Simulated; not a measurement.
# As2C6N6, a composed functional: a self-consistent calculation at fixed positions

Program: an electronic-structure code (development build), plane waves with its own PAW datasets. The cell is strained, with displaced atoms. It was generated, and needn't be a real material.

## Input

Lengths are in Å, energies in eV and positions fractional. Keys for the starting density, mixing and convergence are left out.

```yaml
crystal:
  lattice:
    - [4.53464, 3.425576, -0.025928]
    - [4.554081, -3.451469, -0.002612]
    - [1.740651, 0.024686, -8.70629]
  atoms:
    - { symbol: As, position: [0.290989, 0.288038, 0.734681] }
    - { symbol: As, position: [0.705076, 0.713514, 0.259372] }
    - { symbol: C, position: [0.443973, 0.014985, 0.635359] }
    - { symbol: C, position: [0.974761, 0.575458, 0.359805] }
    - { symbol: "N", position: [0.378516, 0.988932, 0.049497] }
    - { symbol: "N", position: [0.013403, 0.624864, 0.947005] }
    - { symbol: C, position: [0.986416, 0.235564, 0.74653] }
    - { symbol: C, position: [0.765656, 0.011784, 0.257097] }
    - { symbol: "N", position: [0.787062, 0.221007, 0.755088] }
    - { symbol: "N", position: [0.783111, 0.203195, 0.239958] }
    - { symbol: "N", position: [0.519567, 0.864408, 0.553776] }
    - { symbol: "N", position: [0.130949, 0.492141, 0.444443] }
    - { symbol: C, position: [0.353394, 0.080087, 0.930047] }
    - { symbol: C, position: [0.920959, 0.653308, 0.070737] }
kpoints:
  mp_grid: { grid: [4, 4, 2], shift: [0.5, 0.0, 0.5] }
magnetization:
  spin_polarized: false
scf:
  occupations: { method: gaussian, width: 0.0544 }
  lower_state_search: "off"
hamiltonian:
  pseudopotentials: { kind: paw }
  xc: { exchange: r2scan, correlation: pbe }
basis:
  ecutwfc: 500
```

## Result

- Free energy: -13536.7175 eV per cell, -966.9084 eV per atom (its zero depends on the PAW datasets)
- Energy extrapolated to zero smearing: -13536.7175 eV per cell
- Valence electrons: 84
- k-points at the start of the run: 16
- Spin: not polarised

Electrons near each atom are the smooth valence density's integral over a sphere (radii in Å: As 1.40, C 1.06, N 1.02). The spheres may overlap, only waves up to 11 Å⁻¹ are summed, and the values aren't ionic charges.

| Atom | Electrons |
|---|---|
| As 1 | 14.67 |
| As 2 | 14.75 |
| C 3 | 4.77 |
| C 4 | 4.61 |
| N 5 | 5.38 |
| N 6 | 5.29 |
| C 7 | 4.84 |
| C 8 | 5.00 |
| N 9 | 5.30 |
| N 10 | 5.40 |
| N 11 | 5.27 |
| N 12 | 5.15 |
| C 13 | 4.82 |
| C 14 | 4.72 |

Long-wave Fourier components of the smooth valence density, as its integral over the cell times exp(-iG·r), in electrons:

| h k l | d, Å | Re | Im |
|---|---|---|---|
| 0 0 1 | 8.701 | 0.01 | -0.08 |
| 0 1 0 | 5.462 | 0.80 | -3.18 |
| 1 0 0 | 5.425 | -0.46 | 4.26 |
| 1 0 1 | 4.890 | 31.2 | -3.95 |
| 0 1 1 | 4.890 | 31.7 | 3.75 |
| 1 1 0 | 4.453 | -34.4 | 0.52 |
| 0 1 -1 | 4.400 | -23.5 | -2.30 |
| 1 0 -1 | 4.362 | -22.9 | 2.73 |
| 0 0 2 | 4.350 | -21.9 | -0.84 |
| 1 1 1 | 4.329 | -1.59 | -0.34 |
| 1 1 -1 | 3.678 | 4.22 | -0.19 |
| 1 0 2 | 3.625 | 0.08 | -4.98 |
| 0 1 2 | 3.615 | -0.92 | 5.31 |
| 1 1 2 | 3.477 | -5.02 | 0.64 |

This state isn't known to be the ground state.
